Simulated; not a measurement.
# LaAg2In, PBE: a self-consistent calculation at fixed positions

Program: an electronic-structure code (development build), plane waves with its own PAW datasets. The cell is a crystal's, with a point defect. It was generated, and needn't be a real material.

## Input

Lengths are in Å, energies in eV and positions fractional. Keys for the starting density, mixing and convergence are left out.

```yaml
crystal:
  lattice:
    - [0.055522, 3.606372, 3.535042]
    - [3.600122, 0.025009, 3.565555]
    - [3.537591, 3.574355, 0.08754]
  atoms:
    - { symbol: La, position: [0.146217, 0.240575, 0.339016] }
    - { symbol: Ag, position: [0.676613, 0.797822, 0.720284] }
    - { symbol: In, position: [0.986461, 0.047273, 0.056729] }
    - { symbol: Ag, position: [0.440601, 0.437144, 0.571458] }
kpoints:
  mp_grid: { grid: [5, 5, 5], shift: [0.0, 0.5, 0.5] }
magnetization:
  spin_polarized: false
scf:
  occupations: { method: fermi_dirac }
  lower_state_search: "off"
hamiltonian:
  pseudopotentials: { kind: paw }
  xc: pbe
basis:
  ecutwfc: 420
```

## Result

- Free energy: -27028.6924 eV per cell, -6757.1731 eV per atom (its zero depends on the PAW datasets)
- Energy extrapolated to zero smearing: -27028.6631 eV per cell
- Valence electrons: 62
- k-points at the start of the run: 63
- Spin: not polarised

Electrons near each atom are the smooth valence density's integral over a sphere (radii in Å: La 1.40, Ag 1.40, In 1.40). The spheres may overlap, only waves up to 11 Å⁻¹ are summed, and the values aren't ionic charges.

| Atom | Electrons |
|---|---|
| La 1 | 8.40 |
| Ag 2 | 18.13 |
| In 3 | 11.71 |
| Ag 4 | 18.18 |

Long-wave Fourier components of the smooth valence density, as the integral over the cell of the density times exp(-iG·r), in electrons:

| h k l | d, Å | Re | Im |
|---|---|---|---|
| 1 1 1 | 4.154 | -2.17 | -18.0 |
| 0 1 0 | 4.115 | -0.04 | -0.28 |
| 1 0 0 | 4.067 | -7.63 | 3.99 |
| 0 0 1 | 4.018 | -10.7 | 12.9 |
| 1 0 1 | 3.578 | 6.00 | -12.4 |
| 0 1 1 | 3.540 | 2.41 | -1.95 |
| 1 1 0 | 3.505 | 0.81 | 2.35 |
| 1 2 1 | 2.533 | 26.0 | 3.40 |
| 2 1 1 | 2.524 | 23.4 | 13.8 |
| 1 -1 0 | 2.519 | 27.0 | 11.2 |
| 1 1 2 | 2.513 | 26.4 | -1.97 |
| 0 1 -1 | 2.484 | 25.0 | 4.93 |
| 1 0 -1 | 2.450 | 23.8 | 15.7 |
| 2 1 2 | 2.166 | -12.8 | -2.92 |

This state isn't known to be the ground state.
